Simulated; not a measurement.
# BaNbCo2O5, PBE: a self-consistent calculation at fixed positions

Program: an electronic-structure code (development build), plane waves with its own PAW datasets. The cell is a known structure type with other elements put in, at an estimated volume. It was generated, and needn't be a real material.

## Input

Lengths are in Å, energies in eV and positions fractional. Keys for the starting density, mixing and convergence are left out.

```yaml
crystal:
  lattice:
    - [3.753894, 0.0, 0.0]
    - [0.0, 3.753894, 0.0]
    - [0.0, 0.0, 7.235722]
  atoms:
    - { symbol: Ba, position: [0.0, 0.0, 0.0] }
    - { symbol: Nb, position: [0.0, 0.0, 0.5] }
    - { symbol: Co, position: [0.5, 0.5, 0.2593] }
    - { symbol: Co, position: [0.5, 0.5, 0.7407] }
    - { symbol: O, position: [0.5, 0.5, 0.0] }
    - { symbol: O, position: [0.0, 0.5, 0.3122] }
    - { symbol: O, position: [0.5, 0.0, 0.3122] }
    - { symbol: O, position: [0.0, 0.5, 0.6878] }
    - { symbol: O, position: [0.5, 0.0, 0.6878] }
kpoints:
  mp_grid: { grid: [5, 5, 3], shift: [0.0, 0.0, 0.0] }
magnetization:
  spin_polarized: false
scf:
  occupations: { method: fermi_dirac, width: 0.1043 }
  lower_state_search: "off"
hamiltonian:
  pseudopotentials: { kind: paw }
  xc: pbe
basis:
  ecutwfc: 420
```

## Result

- Free energy: -23592.8874 eV per cell, -2621.4319 eV per atom (its zero depends on the PAW datasets)
- Energy extrapolated to zero smearing: -23592.7403 eV per cell
- Valence electrons: 87
- k-points at the start of the run: 12
- Spin: not polarised

Electrons near each atom are the smooth valence density's integral over a sphere (radii in Å: Ba 1.40, Nb 1.40, Co 1.39, O 0.95). The spheres may overlap, only waves up to 11 Å⁻¹ are summed, and the values aren't ionic charges.

| Atom | Electrons |
|---|---|
| Ba 1 | 7.49 |
| Nb 2 | 11.08 |
| Co 3 | 17.70 |
| Co 4 | 17.70 |
| O 5 | 5.74 |
| O 6 | 5.69 |
| O 7 | 5.69 |
| O 8 | 5.69 |
| O 9 | 5.69 |

Long-wave Fourier components of the smooth valence density, as its integral over the cell times exp(-iG·r), in electrons:

| h k l | d, Å | Re | Im |
|---|---|---|---|
| 0 0 1 | 7.236 | -8.01 | 0.00 |
| 0 1 0 | 3.754 | -19.5 | 0.00 |
| 1 0 0 | 3.754 | -19.5 | 0.00 |
| 0 0 2 | 3.618 | -23.4 | 0.00 |
| 0 1 1 | 3.332 | -6.54 | 0.00 |
| 0 1 -1 | 3.332 | -6.54 | 0.00 |
| 1 0 1 | 3.332 | -6.54 | 0.00 |
| 1 0 -1 | 3.332 | -6.54 | 0.00 |
| 1 1 0 | 2.654 | 19.8 | 0.00 |
| 1 -1 0 | 2.654 | 19.8 | 0.00 |
| 0 1 2 | 2.605 | 27.1 | 0.00 |
| 0 1 -2 | 2.605 | 27.1 | 0.00 |
| 1 0 2 | 2.605 | 27.1 | 0.00 |
| 1 0 -2 | 2.605 | 27.1 | 0.00 |

This state isn't known to be the ground state.
